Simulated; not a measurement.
# Pd2S4SnFe, r2SCAN: a self-consistent calculation at fixed positions

Program: an electronic-structure code (development build), plane waves with its own PAW datasets. The cell is a known structure type with other elements put in, at an estimated volume. It was generated, and needn't be a real material.

## Input

Lengths are in Å, energies in eV and positions fractional. Keys for the starting density, mixing and convergence are left out.

```yaml
crystal:
  lattice:
    - [5.38464732, 0.0, 0.0]
    - [0.0, 5.38464732, 0.0]
    - [0.0, 0.0, 5.38464732]
  atoms:
    - { symbol: Pd, position: [0.0, 0.5, 0.5003] }
    - { symbol: Pd, position: [0.5, 0.0, 0.4997] }
    - { symbol: S, position: [0.2552, 0.2551, 0.2554] }
    - { symbol: S, position: [0.2551, 0.7448, 0.7446] }
    - { symbol: S, position: [0.7448, 0.7449, 0.2554] }
    - { symbol: S, position: [0.7449, 0.2552, 0.7446] }
    - { symbol: Sn, position: [0.0, 0.0, 0.0] }
    - { symbol: Fe, position: [0.5, 0.5, 0.0] }
kpoints:
  mp_grid: { grid: [4, 4, 4], shift: [0.0, 0.0, 0.0] }
magnetization:
  spin_polarized: true
scf:
  occupations: { method: fermi_dirac }
hamiltonian:
  pseudopotentials: { kind: paw }
  xc: r2scan
basis:
  ecutwfc: 500
```

## Result

- Free energy: -28121.3585 eV per cell, -3515.1698 eV per atom (its zero depends on the PAW datasets)
- Energy extrapolated to zero smearing: -28121.2727 eV per cell
- Valence electrons: 90
- k-points at the start of the run: 18
- Spin: collinear
- Total spin moment of the cell: about 3.0 μB

Electrons near each atom are the smooth valence density's integral over a sphere (radii in Å: Pd 1.40, S 1.32, Sn 1.40, Fe 1.40). The spheres may overlap, only waves up to 11 Å⁻¹ are summed, and the values aren't ionic charges. The spin moments are the program's own, from other spheres that don't overlap.

| Atom | Electrons | Spin moment, μB |
|---|---|---|
| Pd 1 | 17.59 | -0.15 |
| Pd 2 | 17.59 | -0.15 |
| S 3 | 5.63 | -0.01 |
| S 4 | 5.63 | -0.01 |
| S 5 | 5.63 | -0.01 |
| S 6 | 5.63 | -0.01 |
| Sn 7 | 12.47 | 0.00 |
| Fe 8 | 15.49 | 3.15 |

Long-wave Fourier components of the smooth valence density, as its integral over the cell times exp(-iG·r), in electrons:

| h k l | d, Å | Re | Im |
|---|---|---|---|
| 0 0 1 | 5.385 | -6.24 | 0.00 |
| 0 1 0 | 5.385 | -3.36 | 0.00 |
| 1 0 0 | 5.385 | -3.36 | 0.00 |
| 0 1 1 | 3.808 | -3.11 | -0.06 |
| 0 1 -1 | 3.808 | -3.11 | 0.06 |
| 1 0 1 | 3.808 | -3.11 | 0.06 |
| 1 0 -1 | 3.808 | -3.11 | -0.06 |
| 1 1 0 | 3.808 | -4.92 | 0.00 |
| 1 -1 0 | 3.808 | -4.92 | 0.00 |
| 1 1 1 | 3.109 | 43.8 | 11.1 |
| 1 1 -1 | 3.109 | 43.8 | -11.1 |
| 1 -1 1 | 3.109 | 43.8 | -11.1 |
| 1 -1 -1 | 3.109 | 43.8 | 11.1 |
| 0 0 2 | 2.692 | 30.9 | 0.00 |

This state isn't known to be the ground state.
